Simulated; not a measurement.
# Ni4Ga8Nd4, a composed functional: a self-consistent calculation at fixed positions

Program: an electronic-structure code (development build), plane waves with its own PAW datasets. The cell is a slab in vacuum. It was generated, and needn't be a real material.

## Input

Lengths are in Å, energies in eV and positions fractional. Keys for the starting density, mixing and convergence are left out.

```yaml
crystal:
  lattice:
    - [9.164186, 0.0, 0.0]
    - [0.29912, 4.111697, 0.0]
    - [0.0, 0.0, 16.32134]
  atoms:
    - { symbol: Ni, position: [0.22818, 0.536616, 0.15663] }
    - { symbol: Ni, position: [0.34376, 0.614879, 0.405047] }
    - { symbol: Ni, position: [0.926318, 0.56225, 0.204122] }
    - { symbol: Ni, position: [0.022341, 0.596693, 0.438475] }
    - { symbol: Ga, position: [0.024261, 0.509457, 0.055493] }
    - { symbol: Ga, position: [0.127745, 0.59384, 0.2983] }
    - { symbol: Nd, position: [0.773494, 0.033541, 0.089981] }
    - { symbol: Nd, position: [0.862907, 0.125719, 0.336979] }
    - { symbol: Nd, position: [0.280342, 0.981575, 0.017819] }
    - { symbol: Nd, position: [0.394653, 0.072684, 0.263866] }
    - { symbol: Ga, position: [0.471967, 0.531302, 0.122849] }
    - { symbol: Ga, position: [0.585923, 0.598358, 0.372722] }
    - { symbol: Ga, position: [0.672868, 0.562514, 0.234964] }
    - { symbol: Ga, position: [0.772207, 0.647611, 0.470741] }
    - { symbol: Ga, position: [0.076516, 0.060863, 0.167836] }
    - { symbol: Ga, position: [0.198775, 0.096821, 0.423312] }
kpoints:
  mp_grid: { grid: [2, 5, 1], shift: [0.0, 0.5, 0.0] }
magnetization:
  spin_polarized: false
scf:
  occupations: { method: gaussian, width: 0.0877 }
hamiltonian:
  pseudopotentials: { kind: paw }
  xc: { exchange: r2scan, correlation: pbesol }
basis:
  ecutwfc: 500
```

## Result

- Free energy: -83174.4969 eV per cell, -5198.4061 eV per atom (its zero depends on the PAW datasets)
- Energy extrapolated to zero smearing: -83174.3543 eV per cell
- Valence electrons: 232
- k-points at the start of the run: 6
- Spin: not polarised

Electrons near each atom are the smooth valence density's integral over a sphere (radii in Å: Ni 1.38, Ga 1.40, Nd 1.40). The spheres may overlap, only waves up to 11 Å⁻¹ are summed, and the values aren't ionic charges.

| Atom | Electrons |
|---|---|
| Ni 1 | 17.86 |
| Ni 2 | 17.58 |
| Ni 3 | 17.79 |
| Ni 4 | 17.52 |
| Ga 5 | 12.11 |
| Ga 6 | 12.18 |
| Nd 7 | 11.49 |
| Nd 8 | 11.53 |
| Nd 9 | 11.52 |
| Nd 10 | 11.51 |
| Ga 11 | 12.14 |
| Ga 12 | 12.30 |
| Ga 13 | 12.27 |
| Ga 14 | 11.95 |
| Ga 15 | 12.26 |
| Ga 16 | 12.01 |

Long-wave Fourier components of the smooth valence density, as its integral over the cell times exp(-iG·r), in electrons:

| h k l | d, Å | Re | Im |
|---|---|---|---|
| 0 0 1 | 16.321 | -7.66 | -150 |
| 1 0 0 | 9.140 | 32.2 | -25.2 |
| 0 0 2 | 8.161 | -3.62 | 2.36 |
| 1 0 1 | 7.975 | -12.5 | -25.2 |
| 1 0 -1 | 7.975 | 14.6 | 10.3 |
| 1 0 2 | 6.087 | 7.07 | -16.4 |
| 1 0 -2 | 6.087 | 2.75 | 1.38 |
| 0 0 3 | 5.440 | -19.8 | -53.4 |
| 1 0 3 | 4.675 | -35.0 | -8.54 |
| 1 0 -3 | 4.675 | 1.21 | 1.15 |
| 2 0 0 | 4.570 | -7.04 | 2.58 |
| 2 0 1 | 4.401 | 2.92 | -0.84 |
| 2 0 -1 | 4.401 | 3.92 | 1.59 |
| 0 1 0 | 4.112 | -57.7 | 34.4 |

This state isn't known to be the ground state.
